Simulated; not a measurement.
# Mo2As4, r2SCANh: a self-consistent calculation at fixed positions

Program: an electronic-structure code (development build), plane waves with its own PAW datasets. The cell is a known structure type with other elements put in, then strained and with its atoms displaced. It was generated, and needn't be a real material.

## Input

Lengths are in Å, energies in eV and positions fractional. Keys for the starting density, mixing and convergence are left out.

```yaml
crystal:
  lattice:
    - [6.16425, 0.062267, -0.008683]
    - [0.062267, 6.065355, -0.052966]
    - [-0.00504, -0.030744, 3.480136]
  atoms:
    - { symbol: Mo, position: [0.981612, 0.966772, 0.976811] }
    - { symbol: Mo, position: [0.447307, 0.500709, 0.462733] }
    - { symbol: As, position: [0.305539, 0.33336, 0.956077] }
    - { symbol: As, position: [0.219078, 0.791992, 0.497981] }
    - { symbol: As, position: [0.703479, 0.694307, 0.095942] }
    - { symbol: As, position: [0.78009, 0.153497, 0.545175] }
kpoints:
  mp_grid: { grid: [2, 2, 4], shift: [0, 0, 0] }
magnetization:
  spin_polarized: false
scf:
  occupations: { method: fermi_dirac, width: 0.024 }
hamiltonian:
  pseudopotentials: { kind: paw }
  xc: r2scanh
basis:
  ecutwfc: 500
```

## Result

The hybrid ran on the mesh above. Its free energy and density were then corrected to a 3×3×5 mesh, by adding the change that an r2SCAN run showed between the two meshes.

- Free energy: -29388.4893 eV per cell, -4898.0815 eV per atom (its zero depends on the PAW datasets)
- Valence electrons: 88
- k-points at the start of the run: 12
- Spin: not polarised

Electrons near each atom are the smooth valence density's integral over a sphere (radii in Å: Mo 1.40, As 1.40). The spheres may overlap, only waves up to 11 Å⁻¹ are summed, and the values aren't ionic charges.

| Atom | Electrons |
|---|---|
| Mo 1 | 12.90 |
| Mo 2 | 13.35 |
| As 3 | 14.60 |
| As 4 | 14.41 |
| As 5 | 14.09 |
| As 6 | 14.19 |

Long-wave Fourier components of the smooth valence density, as the integral over the cell of the density times exp(-iG·r), in electrons:

| h k l | d, Å | Re | Im |
|---|---|---|---|
| 1 0 0 | 6.163 | -2.76 | -2.32 |
| 0 1 0 | 6.064 | -0.47 | 5.42 |
| 1 1 0 | 4.367 | 25.3 | 12.9 |
| 1 -1 0 | 4.279 | 24.5 | 7.19 |
| 0 0 1 | 3.480 | -1.77 | -1.06 |
| 2 0 0 | 3.082 | -21.4 | 7.69 |
| 0 1 -1 | 3.041 | -10.6 | -6.02 |
| 1 0 -1 | 3.034 | 0.94 | -1.46 |
| 0 2 0 | 3.032 | -10.2 | 0.96 |
| 1 0 1 | 3.027 | 9.69 | 6.79 |
| 0 1 1 | 2.995 | 9.11 | 4.27 |
| 2 1 0 | 2.770 | 16.3 | -3.85 |
| 1 2 0 | 2.743 | 27.7 | 1.85 |
| 1 1 -1 | 2.741 | -23.5 | -4.93 |

This state isn't known to be the ground state.
